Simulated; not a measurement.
# Be2Cl4, r2SCAN: a self-consistent calculation at fixed positions

Program: an electronic-structure code (development build), plane waves with its own PAW datasets. The cell is a known structure type with other elements put in, then strained and with its atoms displaced. It was generated, and needn't be a real material.

## Input

Lengths are in Å, energies in eV and positions fractional. Keys for the starting density, mixing and convergence are left out.

```yaml
crystal:
  lattice:
    - [5.960577, -0.00202, 0.00169]
    - [-0.00224, 6.572717, -0.005799]
    - [0.000987, -0.003054, 3.48347]
  atoms:
    - { symbol: Be, position: [0.993102, 0.001759, 0.008012] }
    - { symbol: Be, position: [0.496095, 0.486977, 0.571932] }
    - { symbol: Cl, position: [0.240103, 0.346041, 0.930179] }
    - { symbol: Cl, position: [0.672166, 0.628376, 0.859035] }
    - { symbol: Cl, position: [0.764288, 0.173057, 0.52673] }
    - { symbol: Cl, position: [0.227479, 0.87424, 0.513438] }
kpoints:
  mp_grid: { grid: [3, 3, 5], shift: [0.5, 0.0, 0.0] }
magnetization:
  spin_polarized: false
scf:
  occupations: { method: fermi_dirac }
  lower_state_search: "off"
hamiltonian:
  pseudopotentials: { kind: paw }
  xc: r2scan
basis:
  ecutwfc: 500
```

## Result

- Free energy: -4526.6661 eV per cell, -754.4443 eV per atom (its zero depends on the PAW datasets)
- Energy extrapolated to zero smearing: -4526.6661 eV per cell
- Valence electrons: 32
- k-points at the start of the run: 23
- Spin: not polarised

Electrons near each atom are the smooth valence density's integral over a sphere (radii in Å: Be 1.31, Cl 1.28). The spheres may overlap, only waves up to 11 Å⁻¹ are summed, and the values aren't ionic charges.

| Atom | Electrons |
|---|---|
| Be 1 | 1.09 |
| Be 2 | 2.17 |
| Cl 3 | 6.21 |
| Cl 4 | 6.38 |
| Cl 5 | 6.18 |
| Cl 6 | 6.17 |

Long-wave Fourier components of the smooth valence density, as the integral over the cell of the density times exp(-iG·r), in electrons:

| h k l | d, Å | Re | Im |
|---|---|---|---|
| 0 1 0 | 6.573 | -0.61 | -1.88 |
| 1 0 0 | 5.961 | -1.09 | -0.70 |
| 1 -1 0 | 4.417 | 3.12 | 0.46 |
| 1 1 0 | 4.414 | 4.42 | -3.23 |
| 0 0 1 | 3.483 | -1.94 | 6.55 |
| 0 2 0 | 3.286 | -2.79 | 0.39 |
| 0 1 -1 | 3.080 | -6.67 | 2.20 |
| 0 1 1 | 3.076 | -7.55 | -3.17 |
| 1 0 1 | 3.008 | -2.46 | -2.71 |
| 1 0 -1 | 3.007 | 0.02 | 0.14 |
| 2 0 0 | 2.980 | -11.4 | -3.78 |
| 1 -2 0 | 2.879 | -12.3 | -2.68 |
| 1 2 0 | 2.877 | 11.8 | 1.25 |
| 1 -1 1 | 2.737 | 8.01 | 5.01 |

This state isn't known to be the ground state.
